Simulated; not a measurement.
# Mg6Tl, r2SCAN: a self-consistent calculation at fixed positions

Program: an electronic-structure code (development build), plane waves with its own PAW datasets. The system is an isolated atom, molecule or cluster in a periodic box.

## Input

Lengths are in Å, energies in eV and positions fractional. Keys for the starting density, mixing and convergence are left out.

```yaml
crystal:
  lattice:
    - [10.604011, 0.0, 0.0]
    - [0.0, 12.291099, 0.0]
    - [0.0, 0.0, 10.865394]
  atoms:
    - { symbol: Mg, position: [0.635483624, 0.319010445, 0.656092498] }
    - { symbol: Mg, position: [0.352384631, 0.314356269, 0.564726721] }
    - { symbol: Mg, position: [0.647615369, 0.695958454, 0.63597582] }
    - { symbol: Mg, position: [0.359304637, 0.695984025, 0.537557086] }
    - { symbol: Mg, position: [0.578633714, 0.304015975, 0.363782752] }
    - { symbol: Mg, position: [0.586943936, 0.687911979, 0.343907502] }
    - { symbol: Tl, position: [0.524295559, 0.500999568, 0.515788311] }
kpoints:
  mp_grid: { grid: [1, 1, 1], shift: [0.0, 0.0, 0.0] }
magnetization:
  spin_polarized: true
scf:
  occupations: { method: gaussian, width: 0.1091 }
hamiltonian:
  pseudopotentials: { kind: paw }
  xc: r2scan
basis:
  ecutwfc: 500
```

## Result

- Free energy: -23008.5164 eV per cell, -3286.9309 eV per atom (its zero depends on the PAW datasets)
- Energy extrapolated to zero smearing: -23008.5164 eV per cell
- Valence electrons: 73
- k-points at the start of the run: 1
- Spin: collinear
- Total spin moment of the cell: about -1.0 μB

Electrons near each atom are the smooth valence density's integral over a sphere (radii in Å: Mg 1.40, Tl 1.40). The spheres may overlap, only waves up to 11 Å⁻¹ are summed, and the values aren't ionic charges. The spin moments are the program's own, from other spheres that don't overlap.

| Atom | Electrons | Spin moment, μB |
|---|---|---|
| Mg 1 | 8.73 | -0.03 |
| Mg 2 | 8.73 | -0.04 |
| Mg 3 | 8.72 | -0.03 |
| Mg 4 | 8.72 | -0.03 |
| Mg 5 | 8.72 | -0.04 |
| Mg 6 | 8.72 | -0.03 |
| Tl 7 | 11.35 | -0.08 |

Long-wave Fourier components of the smooth valence density, as its integral over the cell times exp(-iG·r), in electrons:

| h k l | d, Å | Re | Im |
|---|---|---|---|
| 0 1 0 | 12.291 | -33.6 | 0.47 |
| 0 0 1 | 10.865 | -53.7 | 7.22 |
| 1 0 0 | 10.604 | -52.7 | 11.1 |
| 0 1 1 | 8.141 | 28.6 | -4.48 |
| 0 1 -1 | 8.141 | 24.1 | 2.78 |
| 1 1 0 | 8.029 | 24.9 | -5.01 |
| 1 -1 0 | 8.029 | 27.1 | -5.32 |
| 1 0 1 | 7.589 | 39.4 | -3.75 |
| 1 0 -1 | 7.589 | 38.7 | -1.09 |
| 1 1 1 | 6.457 | -21.7 | 3.01 |
| 1 1 -1 | 6.457 | -18.8 | 1.25 |
| 1 -1 1 | 6.457 | -19.5 | 3.76 |
| 1 -1 -1 | 6.457 | -23.0 | -0.15 |
| 0 2 0 | 6.146 | -27.8 | 1.24 |

This state isn't known to be the ground state.
